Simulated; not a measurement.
# B3C2Y2, a composed functional: a self-consistent calculation at fixed positions

Program: an electronic-structure code (development build), plane waves with its own PAW datasets. The cell is strained, with displaced atoms. It was generated, and needn't be a real material.

## Input

Lengths are in Å, energies in eV and positions fractional. Keys for the starting density, mixing and convergence are left out.

```yaml
crystal:
  lattice:
    - [3.296005, 0.01899, 0.080354]
    - [1.609618, -6.974753, 0.026511]
    - [-0.085688, -0.00721, -3.650465]
  atoms:
    - { symbol: B, position: [0.994901, 0.999328, 0.987616] }
    - { symbol: C, position: [0.080383, 0.796916, 0.98834] }
    - { symbol: C, position: [0.895416, 0.213818, 0.992046] }
    - { symbol: B, position: [0.218756, 0.567283, 0.007803] }
    - { symbol: B, position: [0.76966, 0.432312, 0.001898] }
    - { symbol: "Y", position: [0.371355, 0.26693, 0.487846] }
    - { symbol: "Y", position: [0.628545, 0.73465, 0.489322] }
kpoints:
  mp_grid: { grid: [6, 3, 5], shift: [0.0, 0.5, 0.0] }
magnetization:
  spin_polarized: false
scf:
  occupations: { method: fermi_dirac }
  lower_state_search: "off"
hamiltonian:
  pseudopotentials: { kind: paw }
  xc:
    exchange: { pbe: { weight: 1.0, kappa: 0.542, mu: 0.2148 } }
    correlation: pbe
basis:
  ecutwfc: 420
```

## Result

- Free energy: -8647.4853 eV per cell, -1235.3550 eV per atom (its zero depends on the PAW datasets)
- Energy extrapolated to zero smearing: -8647.4557 eV per cell
- Valence electrons: 39
- k-points at the start of the run: 46
- Spin: not polarised

Electrons near each atom are the smooth valence density's integral over a sphere (radii in Å: B 1.15, C 1.06, Y 1.40). The spheres may overlap, only waves up to 11 Å⁻¹ are summed, and the values aren't ionic charges.

| Atom | Electrons |
|---|---|
| B 1 | 3.61 |
| C 2 | 4.27 |
| C 3 | 4.25 |
| B 4 | 3.17 |
| B 5 | 3.30 |
| Y 6 | 9.11 |
| Y 7 | 9.10 |

Long-wave Fourier components of the smooth valence density, as its integral over the cell times exp(-iG·r), in electrons:

| h k l | d, Å | Re | Im |
|---|---|---|---|
| 0 1 0 | 6.984 | -2.24 | -0.05 |
| 0 0 1 | 3.647 | -1.79 | -0.56 |
| 0 2 0 | 3.492 | -13.0 | 0.48 |
| 0 1 1 | 3.238 | 1.23 | 0.33 |
| 0 1 -1 | 3.228 | 1.40 | -0.45 |
| 1 0 0 | 3.213 | -1.52 | 0.40 |
| 1 1 0 | 3.197 | -1.18 | 0.29 |
| 1 -1 0 | 2.703 | 5.93 | -0.13 |
| 1 2 0 | 2.675 | 5.35 | -0.09 |
| 0 2 1 | 2.527 | 7.15 | 0.60 |
| 0 2 -1 | 2.518 | 7.22 | -0.21 |
| 1 0 -1 | 2.470 | 10.1 | -0.36 |
| 1 1 -1 | 2.461 | 9.47 | -0.47 |
| 1 0 1 | 2.356 | 9.11 | 0.88 |

This state isn't known to be the ground state.
